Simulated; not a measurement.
# Sr2F2Zn2Se2, PBE: a self-consistent calculation at fixed positions

Program: an electronic-structure code (development build), plane waves with its own PAW datasets. The cell is a known structure type with other elements put in, at an estimated volume. It was generated, and needn't be a real material.

## Input

Lengths are in Å, energies in eV and positions fractional. Keys for the starting density, mixing and convergence are left out.

```yaml
crystal:
  lattice:
    - [4.14037, 0.0, 0.0]
    - [0.0, 4.14037, 0.0]
    - [0.0, 0.0, 9.254642]
  atoms:
    - { symbol: Sr, position: [0.25, 0.25, 0.3424] }
    - { symbol: Sr, position: [0.75, 0.75, 0.6576] }
    - { symbol: F, position: [0.25, 0.75, 0.5] }
    - { symbol: F, position: [0.75, 0.25, 0.5] }
    - { symbol: Zn, position: [0.25, 0.75, 0.0] }
    - { symbol: Zn, position: [0.75, 0.25, 0.0] }
    - { symbol: Se, position: [0.75, 0.75, 0.1642] }
    - { symbol: Se, position: [0.25, 0.25, 0.8358] }
kpoints:
  mp_grid: { grid: [4, 4, 2], shift: [0.5, 0.5, 0.0] }
magnetization:
  spin_polarized: false
scf:
  occupations: { method: gaussian, width: 0.0401 }
  lower_state_search: "off"
hamiltonian:
  pseudopotentials: { kind: paw }
  xc: pbe
basis:
  ecutwfc: 420
```

## Result

- Free energy: -26289.5196 eV per cell, -3286.1899 eV per atom (its zero depends on the PAW datasets)
- Energy extrapolated to zero smearing: -26289.5167 eV per cell
- Valence electrons: 90
- k-points at the start of the run: 6
- Spin: not polarised

Electrons near each atom are the smooth valence density's integral over a sphere (radii in Å: Sr 1.40, F 0.96, Zn 1.40, Se 1.40). The spheres may overlap, only waves up to 11 Å⁻¹ are summed, and the values aren't ionic charges.

| Atom | Electrons |
|---|---|
| Sr 1 | 7.99 |
| Sr 2 | 7.99 |
| F 3 | 6.70 |
| F 4 | 6.70 |
| Zn 5 | 11.37 |
| Zn 6 | 11.37 |
| Se 7 | 15.18 |
| Se 8 | 15.18 |

Long-wave Fourier components of the smooth valence density, as its integral over the cell times exp(-iG·r), in electrons:

| h k l | d, Å | Re | Im |
|---|---|---|---|
| 0 0 1 | 9.255 | 15.1 | 0.00 |
| 0 0 2 | 4.627 | 14.9 | 0.00 |
| 0 1 1 | 3.779 | 11.6 | 0.00 |
| 0 1 -1 | 3.779 | -11.6 | 0.00 |
| 1 0 1 | 3.779 | 11.6 | 0.00 |
| 1 0 -1 | 3.779 | -11.6 | 0.00 |
| 0 1 2 | 3.086 | 28.4 | 0.00 |
| 0 1 -2 | 3.086 | -28.4 | 0.00 |
| 1 0 2 | 3.086 | 28.4 | 0.00 |
| 1 0 -2 | 3.086 | -28.4 | 0.00 |
| 0 0 3 | 3.085 | -6.85 | 0.00 |
| 1 1 0 | 2.928 | -2.76 | 0.00 |
| 1 -1 0 | 2.928 | 2.76 | 0.00 |
| 1 1 1 | 2.791 | -0.38 | 0.00 |

This state isn't known to be the ground state.
